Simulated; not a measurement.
# Pb2SrI2, B3LYP: a self-consistent calculation at fixed positions

Program: an electronic-structure code (development build), plane waves with its own PAW datasets. The cell is a known structure type with other elements put in, then strained and with its atoms displaced. It was generated, and needn't be a real material.

## Input

Lengths are in Å, energies in eV and positions fractional. Keys for the starting density, mixing and convergence are left out.

```yaml
crystal:
  lattice:
    - [0.036876, 4.959392, -0.014903]
    - [5.025832, 0.036876, -0.038497]
    - [2.579648, 2.516829, -6.42281]
  atoms:
    - { symbol: Pb, position: [0.378673, 0.323068, 0.244395] }
    - { symbol: Pb, position: [0.633867, 0.729175, 0.723352] }
    - { symbol: Sr, position: [0.011723, 0.020626, 0.008691] }
    - { symbol: I, position: [0.758546, 0.279776, 0.50666] }
    - { symbol: I, position: [0.241463, 0.716301, 0.4834] }
kpoints:
  mp_grid: { grid: [2, 2, 2], shift: [0, 0, 0] }
magnetization:
  spin_polarized: false
scf:
  occupations: { method: fermi_dirac }
hamiltonian:
  pseudopotentials: { kind: paw }
  xc: b3lyp
basis:
  ecutwfc: 420
```

## Result

The hybrid ran on the mesh above. Its free energy and density were then corrected to a 4×4×3 mesh, by adding the change that a BLYP run showed between the two meshes.

- Free energy: -42453.1300 eV per cell, -8490.6260 eV per atom (its zero depends on the PAW datasets)
- Valence electrons: 72
- k-points at the start of the run: 8
- Spin: not polarised

Electrons near each atom are the smooth valence density's integral over a sphere (radii in Å: Pb 1.40, Sr 1.40, I 1.40). The spheres may overlap, only waves up to 11 Å⁻¹ are summed, and the values aren't ionic charges.

| Atom | Electrons |
|---|---|
| Pb 1 | 12.12 |
| Pb 2 | 12.20 |
| Sr 3 | 7.95 |
| I 4 | 15.31 |
| I 5 | 15.27 |

Long-wave Fourier components of the smooth valence density, as its integral over the cell times exp(-iG·r), in electrons:

| h k l | d, Å | Re | Im |
|---|---|---|---|
| 0 0 1 | 6.396 | -23.2 | -1.52 |
| 0 1 1 | 4.701 | -5.90 | 0.33 |
| 0 1 0 | 4.653 | -4.66 | 0.11 |
| 1 0 1 | 4.633 | -10.8 | -1.83 |
| 1 0 0 | 4.615 | -6.51 | 0.08 |
| 1 1 1 | 3.556 | -0.89 | -3.97 |
| 1 -1 0 | 3.504 | -2.03 | 2.51 |
| 0 1 2 | 3.276 | 4.16 | -1.40 |
| 1 0 2 | 3.242 | 21.7 | 1.41 |
| 0 1 -1 | 3.227 | 22.9 | -4.49 |
| 1 0 -1 | 3.224 | 17.5 | -1.81 |
| 0 0 2 | 3.198 | 10.6 | -2.43 |
| 1 1 2 | 3.128 | 29.5 | -0.01 |
| 1 1 0 | 3.088 | 17.5 | 0.76 |

This state isn't known to be the ground state.
